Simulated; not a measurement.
# Ba2PdO3, RPBE with spin-orbit coupling: a self-consistent calculation at fixed positions

Program: an electronic-structure code (development build), plane waves with its own PAW datasets. The cell is strained, with displaced atoms. It was generated, and needn't be a real material.

## Input

Lengths are in Å, energies in eV and positions fractional. Keys for the starting density, mixing and convergence are left out.

```yaml
crystal:
  lattice:
    - [0.01906, 0.004255, 3.842429]
    - [0.000613, -4.074519, -0.004526]
    - [6.702527, 2.034129, -1.885825]
  atoms:
    - { symbol: Ba, position: [0.348208, 0.355539, 0.711379] }
    - { symbol: Ba, position: [0.648451, 0.652331, 0.297672] }
    - { symbol: Pd, position: [0.007096, 0.00987, 0.001325], spin: 1, spin_axis: [0.924, 0.28042, -0.25998] }
    - { symbol: O, position: [0.993916, 0.501354, 0.999488] }
    - { symbol: O, position: [0.147202, 0.159989, 0.309835] }
    - { symbol: O, position: [0.841266, 0.832152, 0.690524] }
kpoints:
  mp_grid: { grid: [5, 5, 3], shift: [0.0, 0.5, 0.0] }
magnetization:
  noncollinear: true
  spin_orbit: true
scf:
  occupations: { method: fermi_dirac }
hamiltonian:
  pseudopotentials: { kind: paw_fr }
  xc: rpbe
basis:
  ecutwfc: 420
```

## Result

- Free energy: -20622.1358 eV per cell, -3437.0226 eV per atom (its zero depends on the PAW datasets)
- Energy extrapolated to zero smearing: -20622.1272 eV per cell
- Valence electrons: 56
- k-points at the start of the run: 75
- Spin: spinor wavefunctions, with every site's spin moment under 0.01 μB

Electrons near each atom are the smooth valence density's integral over a sphere (radii in Å: Ba 1.40, Pd 1.40, O 0.95). The spheres may overlap, only waves up to 11 Å⁻¹ are summed, and the values aren't ionic charges.

| Atom | Electrons |
|---|---|
| Ba 1 | 7.44 |
| Ba 2 | 7.44 |
| Pd 3 | 17.50 |
| O 4 | 5.68 |
| O 5 | 5.61 |
| O 6 | 5.61 |

Long-wave Fourier components of the smooth valence density, as its integral over the cell times exp(-iG·r), in electrons:

| h k l | d, Å | Re | Im |
|---|---|---|---|
| 0 0 1 | 6.712 | 13.7 | 0.01 |
| 0 1 0 | 3.899 | 7.73 | -0.52 |
| 0 1 -1 | 3.898 | 8.53 | -0.54 |
| 1 0 0 | 3.704 | 18.4 | -0.25 |
| 1 0 -1 | 3.684 | 17.9 | -0.33 |
| 0 0 2 | 3.356 | 2.99 | 0.25 |
| 0 1 1 | 3.013 | 4.59 | -1.36 |
| 0 1 -2 | 3.012 | 4.77 | -0.49 |
| 1 0 1 | 2.929 | 13.2 | -0.83 |
| 1 0 -2 | 2.901 | 12.8 | -0.11 |
| 1 -1 0 | 2.799 | 21.3 | 0.29 |
| 1 1 -1 | 2.792 | 21.1 | -0.57 |
| 1 -1 1 | 2.589 | 2.18 | -0.16 |
| 1 1 0 | 2.585 | 1.15 | -1.38 |

This state isn't known to be the ground state.
